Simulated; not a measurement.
# K2Cl2O8, a composed functional: a self-consistent calculation at fixed positions

Program: an electronic-structure code (development build), plane waves with its own PAW datasets. The cell is a known structure type with other elements put in, then strained and with its atoms displaced. It was generated, and needn't be a real material.

## Input

Lengths are in Å, energies in eV and positions fractional. Keys for the starting density, mixing and convergence are left out.

```yaml
crystal:
  lattice:
    - [-0.023925, 5.91197, -0.073992]
    - [5.826365, -0.023925, 0.053279]
    - [2.841619, 3.026794, -6.589669]
  atoms:
    - { symbol: K, position: [0.127186, 0.381842, 0.246542] }
    - { symbol: K, position: [0.875093, 0.629824, 0.75102] }
    - { symbol: Cl, position: [0.369359, 0.123601, 0.749897] }
    - { symbol: Cl, position: [0.627924, 0.878934, 0.247267] }
    - { symbol: O, position: [0.416984, 0.26159, 0.906049] }
    - { symbol: O, position: [0.770516, 0.670971, 0.40657] }
    - { symbol: O, position: [0.180079, 0.828627, 0.900932] }
    - { symbol: O, position: [0.328344, 0.91552, 0.400228] }
    - { symbol: O, position: [0.581467, 0.729723, 0.097042] }
    - { symbol: O, position: [0.226177, 0.323535, 0.597305] }
    - { symbol: O, position: [0.825943, 0.179586, 0.088882] }
    - { symbol: O, position: [0.670198, 0.086078, 0.589913] }
kpoints:
  mp_grid: { grid: [4, 4, 3], shift: [0.0, 0.0, 0.0] }
magnetization:
  spin_polarized: false
scf:
  occupations: { method: fermi_dirac, width: 0.025 }
  lower_state_search: "off"
hamiltonian:
  pseudopotentials: { kind: paw }
  xc: { exchange: { rpbe: 0.31, pbe: 0.69 }, correlation: lda }
basis:
  ecutwfc: 420
```

## Result

- Free energy: -9902.0718 eV per cell, -825.1726 eV per atom (its zero depends on the PAW datasets)
- Energy extrapolated to zero smearing: -9902.0718 eV per cell
- Valence electrons: 80
- k-points at the start of the run: 26
- Spin: not polarised

Electrons near each atom are the smooth valence density's integral over a sphere (radii in Å: K 1.40, Cl 1.28, O 0.95). The spheres may overlap, only waves up to 11 Å⁻¹ are summed, and the values aren't ionic charges.

| Atom | Electrons |
|---|---|
| K 1 | 7.80 |
| K 2 | 7.80 |
| Cl 3 | 6.69 |
| Cl 4 | 6.61 |
| O 5 | 5.44 |
| O 6 | 5.38 |
| O 7 | 5.46 |
| O 8 | 5.45 |
| O 9 | 5.44 |
| O 10 | 5.41 |
| O 11 | 5.42 |
| O 12 | 5.43 |

Long-wave Fourier components of the smooth valence density, as its integral over the cell times exp(-iG·r), in electrons:

| h k l | d, Å | Re | Im |
|---|---|---|---|
| 0 0 1 | 6.577 | 0.32 | 0.03 |
| 1 0 1 | 5.442 | 6.08 | 0.22 |
| 0 1 0 | 5.362 | 5.63 | 0.02 |
| 1 0 0 | 5.341 | -5.61 | -0.26 |
| 0 1 1 | 5.291 | 6.14 | 0.32 |
| 1 -1 0 | 4.165 | -0.57 | -0.31 |
| 1 1 1 | 4.133 | 0.10 | -0.40 |
| 1 -1 1 | 3.568 | 21.9 | 0.66 |
| 1 0 2 | 3.564 | 5.47 | 1.00 |
| 0 1 -1 | 3.534 | -5.56 | -0.68 |
| 1 1 2 | 3.507 | 21.5 | 0.32 |
| 1 1 0 | 3.492 | -21.5 | -0.30 |
| 1 0 -1 | 3.480 | -5.66 | -0.56 |
| 0 1 2 | 3.473 | -5.81 | -0.42 |

This state isn't known to be the ground state.
